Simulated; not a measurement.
# NSnCa3, PBE: a self-consistent calculation at fixed positions

Program: an electronic-structure code (development build), plane waves with its own PAW datasets. The cell matches entry 1527235 of the Crystallography Open Database, at 1.038 times its volume per atom.

## Input

Lengths are in Å, energies in eV and positions fractional. Keys for the starting density, mixing and convergence are left out.

```yaml
crystal:
  lattice:
    - [5.008469, 0.0, 0.0]
    - [0.0, 5.008469, 0.0]
    - [0.0, 0.0, 5.008469]
  atoms:
    - { symbol: "N", position: [0.0, 0.0, 0.0] }
    - { symbol: Sn, position: [0.5, 0.5, 0.5] }
    - { symbol: Ca, position: [0.0, 0.5, 0.5] }
    - { symbol: Ca, position: [0.5, 0.0, 0.5] }
    - { symbol: Ca, position: [0.5, 0.5, 0.0] }
kpoints:
  mp_grid: { grid: [4, 4, 4], shift: [0.5, 0.5, 0.5] }
magnetization:
  spin_polarized: false
scf:
  occupations: { method: fermi_dirac }
  lower_state_search: "off"
hamiltonian:
  pseudopotentials: { kind: paw }
  xc: pbe
basis:
  ecutwfc: 420
```

## Result

- Free energy: -11851.0979 eV per cell, -2370.2196 eV per atom (its zero depends on the PAW datasets)
- Energy extrapolated to zero smearing: -11851.0325 eV per cell
- Valence electrons: 49
- k-points at the start of the run: 4
- Spin: not polarised

Electrons near each atom are the smooth valence density's integral over a sphere (radii in Å: N 1.02, Sn 1.40, Ca 1.40). The spheres may overlap, only waves up to 11 Å⁻¹ are summed, and the values aren't ionic charges.

| Atom | Electrons |
|---|---|
| N 1 | 4.25 |
| Sn 2 | 13.17 |
| Ca 3 | 8.77 |
| Ca 4 | 8.77 |
| Ca 5 | 8.77 |

Long-wave Fourier components of the smooth valence density, as its integral over the cell times exp(-iG·r), in electrons:

| h k l | d, Å | Re | Im |
|---|---|---|---|
| 0 0 1 | 5.008 | -14.6 | 0.00 |
| 0 1 0 | 5.008 | -14.6 | 0.00 |
| 1 0 0 | 5.008 | -14.6 | 0.00 |
| 0 1 1 | 3.542 | 7.09 | 0.00 |
| 0 1 -1 | 3.542 | 7.09 | 0.00 |
| 1 0 1 | 3.542 | 7.09 | 0.00 |
| 1 0 -1 | 3.542 | 7.09 | 0.00 |
| 1 1 0 | 3.542 | 7.09 | 0.00 |
| 1 -1 0 | 3.542 | 7.09 | 0.00 |
| 1 1 1 | 2.892 | 11.7 | 0.00 |
| 1 1 -1 | 2.892 | 11.7 | 0.00 |
| 1 -1 1 | 2.892 | 11.7 | 0.00 |
| 1 -1 -1 | 2.892 | 11.7 | 0.00 |
| 0 0 2 | 2.504 | 23.7 | 0.00 |

This state isn't known to be the ground state.
